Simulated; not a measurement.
# TbAl2Ge2, PBE +U: a self-consistent calculation at fixed positions

Program: an electronic-structure code (development build), plane waves with its own PAW datasets. The cell is strained, with displaced atoms. It was generated, and needn't be a real material.

## Input

Lengths are in Å, energies in eV and positions fractional. Keys for the starting density, mixing and convergence are left out.

```yaml
crystal:
  lattice:
    - [4.22982, -0.06484, 0.001192]
    - [-2.171063, 3.71064, 0.015414]
    - [0.001873, 0.029055, 6.672044]
  atoms:
    - { symbol: Tb, position: [0.014468, 0.008389, 0.004566], spin: 6.0 }
    - { symbol: Al, position: [0.329071, 0.679577, 0.643876] }
    - { symbol: Al, position: [0.677416, 0.301107, 0.357032] }
    - { symbol: Ge, position: [0.342539, 0.681212, 0.266384] }
    - { symbol: Ge, position: [0.650635, 0.323309, 0.722345] }
kpoints:
  mp_grid: { grid: [5, 5, 3], shift: [0.0, 0.0, 0.0] }
magnetization:
  spin_polarized: true
scf:
  occupations: { method: methfessel_paxton, width: 0.1241 }
hamiltonian:
  pseudopotentials: { kind: paw }
  xc: pbe
  hubbard:
    projectors: all-electron-ortho-atomic
    sites: [{ species: Tb, l: f, u_eff: 6.12 }]
basis:
  ecutwfc: 420
```

## Result

- Free energy: -19610.1554 eV per cell, -3922.0311 eV per atom (its zero depends on the PAW datasets)
- Energy extrapolated to zero smearing: -19610.1552 eV per cell
- Valence electrons: 53
- k-points at the start of the run: 38
- Spin: collinear
- Total spin moment of the cell: about 6.1 μB

Electrons near each atom are the smooth valence density's integral over a sphere (radii in Å: Tb 1.40, Al 1.40, Ge 1.40). The spheres may overlap, only waves up to 11 Å⁻¹ are summed, and the values aren't ionic charges. The spin moments are the program's own, from other spheres that don't overlap.

| Atom | Electrons | Spin moment, μB |
|---|---|---|
| Tb 1 | 16.69 | 6.08 |
| Al 2 | 2.25 | -0.01 |
| Al 3 | 2.27 | -0.01 |
| Ge 4 | 13.30 | -0.02 |
| Ge 5 | 13.30 | -0.02 |

Eigenvalues of the Hubbard occupation matrices (spin up; spin down):

- Tb 1 4f: 1.00 1.00 1.00 1.00 1.00 1.00 1.00; 0.00 0.00 0.00 0.01 0.01 0.01 1.00

Long-wave Fourier components of the smooth valence density, as the integral over the cell of the density times exp(-iG·r), in electrons:

| h k l | d, Å | Re | Im |
|---|---|---|---|
| 0 0 1 | 6.672 | 10.5 | -0.60 |
| 1 -1 0 | 3.715 | 1.12 | -0.80 |
| 0 1 0 | 3.677 | 3.12 | -0.61 |
| 1 0 0 | 3.618 | -0.03 | -1.44 |
| 0 0 2 | 3.336 | -7.80 | -2.12 |
| 1 -1 -1 | 3.251 | -2.60 | -0.22 |
| 1 -1 1 | 3.241 | 30.6 | 0.55 |
| 0 1 1 | 3.232 | 30.7 | -0.63 |
| 0 1 -1 | 3.208 | -3.62 | 0.63 |
| 1 0 1 | 3.187 | -1.72 | -2.31 |
| 1 0 -1 | 3.174 | 29.3 | -0.99 |
| 1 -1 -2 | 2.487 | 21.9 | -0.23 |
| 0 1 2 | 2.481 | 12.7 | -0.87 |
| 1 -1 2 | 2.478 | 13.9 | -0.51 |

This state isn't known to be the ground state. An open f shell has many self-consistent states, and a run often ends in a higher one.
